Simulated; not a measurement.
# Co2Ge2Zr2, BLYP: a self-consistent calculation at fixed positions

Program: an electronic-structure code (development build), plane waves with its own PAW datasets. The cell is a known structure type with other elements put in, at an estimated volume. It was generated, and needn't be a real material.

## Input

Lengths are in Å, energies in eV and positions fractional. Keys for the starting density, mixing and convergence are left out.

```yaml
crystal:
  lattice:
    - [3.79973, 0.0, 0.0]
    - [0.0, 3.79973, 0.0]
    - [0.0, 0.0, 6.255431]
  atoms:
    - { symbol: Co, position: [0.0, 0.0, 0.0] }
    - { symbol: Co, position: [0.5, 0.5, 0.0] }
    - { symbol: Ge, position: [0.0, 0.5, 0.83] }
    - { symbol: Ge, position: [0.5, 0.0, 0.17] }
    - { symbol: Zr, position: [0.0, 0.5, 0.33] }
    - { symbol: Zr, position: [0.5, 0.0, 0.67] }
kpoints:
  mp_grid: { grid: [5, 5, 3], shift: [0.5, 0.5, 0.0] }
magnetization:
  spin_polarized: false
scf:
  occupations: { method: fermi_dirac, width: 0.0279 }
  lower_state_search: "off"
hamiltonian:
  pseudopotentials: { kind: paw }
  xc: blyp
basis:
  ecutwfc: 420
```

## Result

- Free energy: -27272.6079 eV per cell, -4545.4347 eV per atom (its zero depends on the PAW datasets)
- Energy extrapolated to zero smearing: -27272.5936 eV per cell
- Valence electrons: 86
- k-points at the start of the run: 12
- Spin: not polarised

Electrons near each atom are the smooth valence density's integral over a sphere (radii in Å: Co 1.39, Ge 1.40, Zr 1.40). The spheres may overlap, only waves up to 11 Å⁻¹ are summed, and the values aren't ionic charges.

| Atom | Electrons |
|---|---|
| Co 1 | 17.80 |
| Co 2 | 17.80 |
| Ge 3 | 14.00 |
| Ge 4 | 14.00 |
| Zr 5 | 10.06 |
| Zr 6 | 10.06 |

Long-wave Fourier components of the smooth valence density, as the integral over the cell of the density times exp(-iG·r), in electrons:

| h k l | d, Å | Re | Im |
|---|---|---|---|
| 0 0 1 | 6.255 | 34.1 | 0.00 |
| 0 1 1 | 3.248 | 0.00 | -6.48 |
| 0 1 -1 | 3.248 | 0.00 | 6.48 |
| 1 0 1 | 3.248 | 0.00 | 6.48 |
| 1 0 -1 | 3.248 | 0.00 | -6.48 |
| 0 0 2 | 3.128 | 8.42 | 0.00 |
| 1 1 0 | 2.687 | -4.51 | 0.00 |
| 1 -1 0 | 2.687 | -4.51 | 0.00 |
| 1 1 1 | 2.469 | 18.7 | 0.00 |
| 1 1 -1 | 2.469 | 18.7 | 0.00 |
| 1 -1 1 | 2.469 | 18.7 | 0.00 |
| 1 -1 -1 | 2.469 | 18.7 | 0.00 |
| 0 1 2 | 2.415 | 0.00 | -21.7 |
| 0 1 -2 | 2.415 | 0.00 | 21.7 |

This state isn't known to be the ground state. Spin polarisation was switched off, and a magnetic state may lie much lower.
